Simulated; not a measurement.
# LaSe, a composed functional: a self-consistent calculation at fixed positions

Program: an electronic-structure code (development build), plane waves with its own PAW datasets. The cell is a known structure type with other elements put in, at an estimated volume. It was generated, and needn't be a real material.

## Input

Lengths are in Å, energies in eV and positions fractional. Keys for the starting density, mixing and convergence are left out.

```yaml
crystal:
  lattice:
    - [0.0, 2.99595, 2.99595]
    - [2.99595, 0.0, 2.99595]
    - [2.99595, 2.99595, 0.0]
  atoms:
    - { symbol: La, position: [0.0, 0.0, 0.0] }
    - { symbol: Se, position: [0.5, 0.5, 0.5] }
kpoints:
  mp_grid: { grid: [3, 3, 3], shift: [0, 0, 0] }
magnetization:
  spin_polarized: false
scf:
  occupations: { method: fermi_dirac }
hamiltonian:
  pseudopotentials: { kind: paw }
  xc:
    exchange: hjs_pbesol
    correlation: pbesol
    exx: { coeff: 0.189, omega: 0.188 }
basis:
  ecutwfc: 420
```

## Result

The hybrid ran on the mesh above. Its free energy and density were then corrected to a 5×5×5 mesh, by adding the change that a PBEsol run showed between the two meshes.

- Free energy: -11621.7575 eV per cell, -5810.8788 eV per atom (its zero depends on the PAW datasets)
- Valence electrons: 27
- k-points at the start of the run: 4
- Spin: not polarised

Electrons near each atom are the smooth valence density's integral over a sphere (radii in Å: La 1.40, Se 1.40). The spheres may overlap, only waves up to 11 Å⁻¹ are summed, and the values aren't ionic charges.

| Atom | Electrons |
|---|---|
| La 1 | 8.22 |
| Se 2 | 15.26 |

Long-wave Fourier components of the smooth valence density, as its integral over the cell times exp(-iG·r), in electrons:

| h k l | d, Å | Re | Im |
|---|---|---|---|
| 0 0 1 | 3.459 | -6.95 | 0.00 |
| 0 1 0 | 3.459 | -6.95 | 0.00 |
| 1 0 0 | 3.459 | -6.95 | 0.00 |
| 1 1 1 | 3.459 | -6.95 | 0.00 |
| 0 1 1 | 2.996 | 14.9 | 0.00 |
| 1 0 1 | 2.996 | 14.9 | 0.00 |
| 1 1 0 | 2.996 | 14.9 | 0.00 |
| 0 1 -1 | 2.119 | 9.95 | 0.00 |
| 1 0 -1 | 2.119 | 9.95 | 0.00 |
| 1 1 2 | 2.119 | 9.95 | 0.00 |
| 1 2 1 | 2.119 | 9.95 | 0.00 |
| 1 -1 0 | 2.119 | 9.95 | 0.00 |
| 2 1 1 | 2.119 | 9.95 | 0.00 |
| 0 1 2 | 1.807 | -6.05 | 0.00 |

This state isn't known to be the ground state.
